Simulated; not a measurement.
# Ir3RhSb4S4, a composed functional: a self-consistent calculation at fixed positions

Program: an electronic-structure code (development build), plane waves with its own PAW datasets. The cell is a crystal's, with a point defect. It was generated, and needn't be a real material.

## Input

Lengths are in Å, energies in eV and positions fractional. Keys for the starting density, mixing and convergence are left out.

```yaml
crystal:
  lattice:
    - [6.078159, -0.006429, -0.001329]
    - [-0.006429, 6.133898, 0.013731]
    - [-0.001329, 0.013731, 6.108991]
  atoms:
    - { symbol: Ir, position: [0.041627, 0.263171, 0.97832] }
    - { symbol: Ir, position: [0.974491, 0.717348, 0.464404] }
    - { symbol: Rh, position: [0.543097, 0.245437, 0.496161] }
    - { symbol: Ir, position: [0.450424, 0.754323, 0.995682] }
    - { symbol: Sb, position: [0.401543, 0.628665, 0.361178] }
    - { symbol: Sb, position: [0.635124, 0.356768, 0.877092] }
    - { symbol: Sb, position: [0.11538, 0.620202, 0.907201] }
    - { symbol: Sb, position: [0.952551, 0.341479, 0.393536] }
    - { symbol: S, position: [0.635136, 0.886362, 0.621217] }
    - { symbol: S, position: [0.34657, 0.142477, 0.124911] }
    - { symbol: S, position: [0.862608, 0.858496, 0.098009] }
    - { symbol: S, position: [0.143196, 0.141264, 0.625969] }
kpoints:
  mp_grid: { grid: [3, 3, 3], shift: [0.0, 0.5, 0.0] }
magnetization:
  spin_polarized: false
scf:
  occupations: { method: fermi_dirac }
  lower_state_search: "off"
hamiltonian:
  pseudopotentials: { kind: paw }
  xc: { exchange: r2scan, correlation: pbe }
total_charge: 2
basis:
  ecutwfc: 500
```

## Result

- Free energy: -71901.7451 eV per cell, -5991.8121 eV per atom (its zero depends on the PAW datasets)
- Energy extrapolated to zero smearing: -71901.6309 eV per cell
- Valence electrons: 150
- k-points at the start of the run: 14
- Spin: not polarised

Electrons near each atom are the smooth valence density's integral over a sphere (radii in Å: Ir 1.40, Rh 1.40, Sb 1.40, S 1.32). The spheres may overlap, only waves up to 11 Å⁻¹ are summed, and the values aren't ionic charges.

| Atom | Electrons |
|---|---|
| Ir 1 | 16.45 |
| Ir 2 | 15.95 |
| Rh 3 | 16.30 |
| Ir 4 | 16.22 |
| Sb 5 | 13.16 |
| Sb 6 | 13.04 |
| Sb 7 | 13.66 |
| Sb 8 | 13.48 |
| S 9 | 5.27 |
| S 10 | 5.48 |
| S 11 | 5.30 |
| S 12 | 5.50 |

Long-wave Fourier components of the smooth valence density, as its integral over the cell times exp(-iG·r), in electrons:

| h k l | d, Å | Re | Im |
|---|---|---|---|
| 0 1 0 | 6.134 | -23.8 | -3.82 |
| 0 0 1 | 6.109 | 2.03 | -2.42 |
| 1 0 0 | 6.078 | 3.43 | -4.97 |
| 0 1 1 | 4.338 | 5.49 | 5.60 |
| 1 -1 0 | 4.322 | -17.8 | 6.13 |
| 0 1 -1 | 4.319 | -6.92 | 2.73 |
| 1 1 0 | 4.313 | 6.58 | -0.36 |
| 1 0 -1 | 4.310 | 4.33 | -10.0 |
| 1 0 1 | 4.308 | -3.57 | -12.7 |
| 1 -1 -1 | 3.534 | -10.6 | 24.4 |
| 1 1 1 | 3.528 | -2.42 | -21.0 |
| 1 -1 1 | 3.522 | 8.27 | 18.6 |
| 1 1 -1 | 3.519 | 7.99 | -22.9 |
| 0 2 0 | 3.067 | -47.2 | -3.42 |

This state isn't known to be the ground state.
